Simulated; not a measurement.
# P2Cu3K3, PBE: a self-consistent calculation at fixed positions

Program: an electronic-structure code (development build), plane waves with its own PAW datasets. The cell is strained, with displaced atoms. It was generated, and needn't be a real material.

## Input

Lengths are in Å, energies in eV and positions fractional. Keys for the starting density, mixing and convergence are left out.

```yaml
crystal:
  lattice:
    - [2.887818, 4.989763, 0.024652]
    - [-2.931295, 5.014864, 0.006507]
    - [0.035566, -3.313982, 6.658674]
  atoms:
    - { symbol: P, position: [0.718925, 0.713543, 0.23057] }
    - { symbol: P, position: [0.312106, 0.249827, 0.804351] }
    - { symbol: Cu, position: [0.528004, 0.501823, 0.998851] }
    - { symbol: Cu, position: [0.985141, 0.495656, 0.994199] }
    - { symbol: Cu, position: [0.542264, 0.973059, 0.018067] }
    - { symbol: K, position: [0.482997, 0.461633, 0.490992] }
    - { symbol: K, position: [0.083731, 0.116309, 0.271456] }
    - { symbol: K, position: [0.908735, 0.921699, 0.716064] }
kpoints:
  mp_grid: { grid: [4, 4, 3], shift: [0.5, 0.5, 0.5] }
magnetization:
  spin_polarized: false
scf:
  occupations: { method: fermi_dirac }
  lower_state_search: "off"
hamiltonian:
  pseudopotentials: { kind: paw }
  xc: pbe
basis:
  ecutwfc: 420
```

## Result

- Free energy: -26002.2398 eV per cell, -3250.2800 eV per atom (its zero depends on the PAW datasets)
- Energy extrapolated to zero smearing: -26002.2393 eV per cell
- Valence electrons: 94
- k-points at the start of the run: 24
- Spin: not polarised

Electrons near each atom are the smooth valence density's integral over a sphere (radii in Å: P 1.39, Cu 1.40, K 1.40). The spheres may overlap, only waves up to 11 Å⁻¹ are summed, and the values aren't ionic charges.

| Atom | Electrons |
|---|---|
| P 1 | 5.00 |
| P 2 | 4.70 |
| Cu 3 | 19.07 |
| Cu 4 | 18.55 |
| Cu 5 | 18.67 |
| K 6 | 7.82 |
| K 7 | 7.87 |
| K 8 | 7.87 |

Long-wave Fourier components of the smooth valence density, as its integral over the cell times exp(-iG·r), in electrons:

| h k l | d, Å | Re | Im |
|---|---|---|---|
| 0 0 1 | 6.669 | 45.2 | -1.99 |
| 0 1 0 | 4.893 | -13.5 | -0.48 |
| 1 0 0 | 4.871 | -13.3 | 8.77 |
| 1 1 -1 | 4.846 | -11.2 | -8.36 |
| 0 1 -1 | 4.512 | -11.9 | 3.95 |
| 1 1 0 | 4.485 | -11.5 | -1.89 |
| 1 0 -1 | 4.465 | -11.5 | 6.71 |
| 1 0 1 | 3.555 | -12.1 | 9.99 |
| 0 1 1 | 3.549 | -13.5 | 2.29 |
| 1 1 -2 | 3.526 | -13.1 | -2.04 |
| 0 0 2 | 3.334 | 36.2 | -1.42 |
| 0 1 -2 | 3.139 | -32.3 | 7.68 |
| 1 1 1 | 3.134 | -31.8 | -3.17 |
| 1 0 -2 | 3.114 | -30.5 | 4.14 |

This state isn't known to be the ground state.
